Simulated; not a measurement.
# O2NaSm2, PBE: a self-consistent calculation at fixed positions

Program: an electronic-structure code (development build), plane waves with its own PAW datasets. The cell is a known structure type with other elements put in, then strained and with its atoms displaced. It was generated, and needn't be a real material.

## Input

Lengths are in Å, energies in eV and positions fractional. Keys for the starting density, mixing and convergence are left out.

```yaml
crystal:
  lattice:
    - [3.858549, -0.005988, 0.10123]
    - [-1.934461, 3.26013, -0.033146]
    - [0.178677, 0.035603, 6.854958]
  atoms:
    - { symbol: O, position: [0.324064, 0.657788, 0.619276] }
    - { symbol: O, position: [0.667874, 0.339715, 0.384062] }
    - { symbol: Na, position: [0.001245, 0.013845, 0.995512] }
    - { symbol: Sm, position: [0.330311, 0.661512, 0.296373], spin: 5.0 }
    - { symbol: Sm, position: [0.676056, 0.349103, 0.705739], spin: 5.0 }
kpoints:
  mp_grid: { grid: [5, 6, 3], shift: [0.0, 0.5, 0.5] }
magnetization:
  spin_polarized: true
  magnetic_field: 40.23
scf:
  occupations: { method: fermi_dirac }
hamiltonian:
  pseudopotentials: { kind: paw }
  xc: pbe
basis:
  ecutwfc: 420
```

## Result

- Free energy: -19114.2139 eV per cell, -3822.8428 eV per atom (its zero depends on the PAW datasets)
- Energy extrapolated to zero smearing: -19113.9942 eV per cell
- Valence electrons: 53
- k-points at the start of the run: 45
- Spin: collinear
- Total spin moment of the cell: about 11.7 μB

Electrons near each atom are the smooth valence density's integral over a sphere (radii in Å: O 0.95, Na 1.40, Sm 1.40). The spheres may overlap, only waves up to 11 Å⁻¹ are summed, and the values aren't ionic charges. The spin moments are the program's own, from other spheres that don't overlap.

| Atom | Electrons | Spin moment, μB |
|---|---|---|
| O 1 | 5.74 | -0.09 |
| O 2 | 5.74 | -0.09 |
| Na 3 | 8.54 | 0.11 |
| Sm 4 | 14.04 | 5.22 |
| Sm 5 | 14.06 | 5.22 |

Long-wave Fourier components of the smooth valence density, as its integral over the cell times exp(-iG·r), in electrons:

| h k l | d, Å | Re | Im |
|---|---|---|---|
| 0 0 1 | 6.848 | -7.95 | 0.37 |
| 0 0 2 | 3.424 | -8.69 | 0.59 |
| 1 -1 0 | 3.322 | -7.08 | 0.33 |
| 1 0 0 | 3.312 | -6.67 | 0.01 |
| 0 1 0 | 3.257 | -8.94 | -0.29 |
| 1 0 1 | 3.042 | 2.52 | 0.60 |
| 1 -1 1 | 3.037 | 21.9 | 0.81 |
| 0 1 1 | 2.954 | 21.5 | -1.04 |
| 1 -1 -1 | 2.944 | 2.80 | 0.32 |
| 0 1 -1 | 2.929 | 4.13 | -0.29 |
| 1 0 -1 | 2.925 | 21.1 | -0.54 |
| 1 0 2 | 2.443 | 11.0 | -0.14 |
| 1 -1 2 | 2.433 | 11.3 | 0.79 |
| 0 1 2 | 2.373 | 12.2 | -0.27 |

This state isn't known to be the ground state. An open f shell has many self-consistent states, and a run often ends in a higher one.
